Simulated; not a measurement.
# Pt4B2Rb6, r2SCAN: a self-consistent calculation at fixed positions

Program: an electronic-structure code (development build), plane waves with its own PAW datasets. The cell is a known structure type with other elements put in, at an estimated volume. It was generated, and needn't be a real material.

## Input

Lengths are in Å, energies in eV and positions fractional. Keys for the starting density, mixing and convergence are left out.

```yaml
crystal:
  lattice:
    - [4.761138, 4.600793, 0.0]
    - [4.761138, -4.600793, 0.0]
    - [3.38146, 0.0, -8.773746]
  atoms:
    - { symbol: Pt, position: [0.0956, 0.6534, 0.6431] }
    - { symbol: Pt, position: [0.3466, 0.9044, 0.8569] }
    - { symbol: Pt, position: [0.9044, 0.3466, 0.3569] }
    - { symbol: Pt, position: [0.6534, 0.0956, 0.1431] }
    - { symbol: B, position: [0.22, 0.78, 0.75] }
    - { symbol: B, position: [0.78, 0.22, 0.25] }
    - { symbol: Rb, position: [0.1523, 0.8477, 0.25] }
    - { symbol: Rb, position: [0.8477, 0.1523, 0.75] }
    - { symbol: Rb, position: [0.346, 0.2414, 0.5181] }
    - { symbol: Rb, position: [0.7586, 0.654, 0.9819] }
    - { symbol: Rb, position: [0.654, 0.7586, 0.4819] }
    - { symbol: Rb, position: [0.2414, 0.346, 0.0181] }
kpoints:
  mp_grid: { grid: [3, 3, 2], shift: [0.0, 0.0, 0.0] }
magnetization:
  spin_polarized: false
scf:
  occupations: { method: gaussian, width: 0.1728 }
  lower_state_search: "off"
hamiltonian:
  pseudopotentials: { kind: paw }
  xc: r2scan
basis:
  ecutwfc: 500
```

## Result

- Free energy: -70127.8378 eV per cell, -5843.9865 eV per atom (its zero depends on the PAW datasets)
- Energy extrapolated to zero smearing: -70127.7998 eV per cell
- Valence electrons: 132
- k-points at the start of the run: 8
- Spin: not polarised

Electrons near each atom are the smooth valence density's integral over a sphere (radii in Å: Pt 1.40, B 1.15, Rb 1.40). The spheres may overlap, only waves up to 11 Å⁻¹ are summed, and the values aren't ionic charges.

| Atom | Electrons |
|---|---|
| Pt 1 | 17.17 |
| Pt 2 | 17.17 |
| Pt 3 | 17.17 |
| Pt 4 | 17.17 |
| B 5 | 3.61 |
| B 6 | 3.61 |
| Rb 7 | 7.48 |
| Rb 8 | 7.48 |
| Rb 9 | 7.48 |
| Rb 10 | 7.48 |
| Rb 11 | 7.48 |
| Rb 12 | 7.48 |

Long-wave Fourier components of the smooth valence density, as its integral over the cell times exp(-iG·r), in electrons:

| h k l | d, Å | Re | Im |
|---|---|---|---|
| 0 1 0 | 6.392 | 10.1 | 0.00 |
| 1 0 0 | 6.392 | 10.1 | 0.00 |
| 0 1 1 | 5.950 | -8.70 | 0.00 |
| 1 0 1 | 5.950 | 8.70 | 0.00 |
| 0 1 -1 | 4.628 | 43.2 | 0.00 |
| 1 0 -1 | 4.628 | -43.2 | 0.00 |
| 1 -1 0 | 4.601 | -42.9 | 0.00 |
| 1 1 0 | 4.443 | -4.67 | 0.00 |
| 0 0 2 | 4.387 | -5.69 | 0.00 |
| 0 1 2 | 4.153 | -12.5 | 0.00 |
| 1 0 2 | 4.153 | -12.5 | 0.00 |
| 1 -1 1 | 4.075 | 7.45 | 0.00 |
| 1 -1 -1 | 4.075 | -7.45 | 0.00 |
| 1 1 2 | 3.901 | 21.9 | 0.00 |

This state isn't known to be the ground state.
